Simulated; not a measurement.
# O8Li2Fe2P2Se, r2SCAN: a self-consistent calculation at fixed positions

Program: an electronic-structure code (development build), plane waves with its own PAW datasets. The cell is a crystal's, with a point defect. It was generated, and needn't be a real material.

## Input

Lengths are in Å, energies in eV and positions fractional. Keys for the starting density, mixing and convergence are left out.

```yaml
crystal:
  lattice:
    - [2.933222, 4.350066, -0.059133]
    - [2.903231, -4.330004, 0.017371]
    - [0.046565, 0.057062, -6.403375]
  atoms:
    - { symbol: O, position: [0.654859, 0.746765, 0.745085] }
    - { symbol: O, position: [0.335451, 0.228787, 0.263154] }
    - { symbol: O, position: [0.749114, 0.647349, 0.242419] }
    - { symbol: O, position: [0.261332, 0.320218, 0.75735] }
    - { symbol: Li, position: [0.682668, 0.310551, 0.73939] }
    - { symbol: Li, position: [0.317793, 0.681395, 0.253724] }
    - { symbol: Fe, position: [0.025773, 0.991794, 0.996261] }
    - { symbol: Fe, position: [0.983944, 0.992263, 0.480544] }
    - { symbol: P, position: [0.360798, 0.65166, 0.735514] }
    - { symbol: P, position: [0.617904, 0.34473, 0.242681] }
    - { symbol: O, position: [0.270303, 0.731311, 0.956316] }
    - { symbol: O, position: [0.763245, 0.262609, 0.467416] }
    - { symbol: O, position: [0.759267, 0.246003, 0.059816] }
    - { symbol: O, position: [0.256539, 0.78496, 0.528673] }
    - { symbol: Se, position: [0.461196, 0.441012, 0.980257] }
kpoints:
  mp_grid: { grid: [4, 4, 3], shift: [0.5, 0.0, 0.5] }
magnetization:
  spin_polarized: false
scf:
  occupations: { method: fermi_dirac }
  lower_state_search: "off"
hamiltonian:
  pseudopotentials: { kind: paw }
  xc: r2scan
basis:
  ecutwfc: 500
```

## Result

- Free energy: -20912.5816 eV per cell, -1394.1721 eV per atom (its zero depends on the PAW datasets)
- Energy extrapolated to zero smearing: -20912.4180 eV per cell
- Valence electrons: 112
- k-points at the start of the run: 24
- Spin: not polarised

Electrons near each atom are the smooth valence density's integral over a sphere (radii in Å: O 0.95, Li 1.40, Fe 1.40, P 1.39, Se 1.40). The spheres may overlap, only waves up to 11 Å⁻¹ are summed, and the values aren't ionic charges.

| Atom | Electrons |
|---|---|
| O 1 | 6.04 |
| O 2 | 6.14 |
| O 3 | 5.99 |
| O 4 | 5.96 |
| Li 5 | 3.57 |
| Li 6 | 3.28 |
| Fe 7 | 15.20 |
| Fe 8 | 15.15 |
| P 9 | 9.51 |
| P 10 | 10.72 |
| O 11 | 5.91 |
| O 12 | 5.74 |
| O 13 | 5.90 |
| O 14 | 5.75 |
| Se 15 | 16.67 |

Long-wave Fourier components of the smooth valence density, as its integral over the cell times exp(-iG·r), in electrons:

| h k l | d, Å | Re | Im |
|---|---|---|---|
| 0 0 1 | 6.402 | 13.5 | -0.45 |
| 1 0 0 | 4.858 | 1.68 | -4.29 |
| 0 1 0 | 4.828 | 4.93 | -4.38 |
| 1 -1 0 | 4.339 | 31.7 | -4.70 |
| 1 0 1 | 3.911 | -5.20 | -9.70 |
| 0 1 1 | 3.858 | -18.9 | -6.54 |
| 0 1 -1 | 3.851 | -6.53 | -1.82 |
| 1 0 -1 | 3.830 | -18.9 | -2.57 |
| 1 -1 1 | 3.622 | 1.12 | -1.13 |
| 1 -1 -1 | 3.563 | 23.4 | -3.92 |
| 0 0 2 | 3.201 | 24.9 | 5.41 |
| 1 1 0 | 2.918 | 40.0 | 3.44 |
| 1 0 2 | 2.700 | 23.3 | -3.06 |
| 0 1 2 | 2.670 | 18.7 | -1.29 |

This state isn't known to be the ground state.
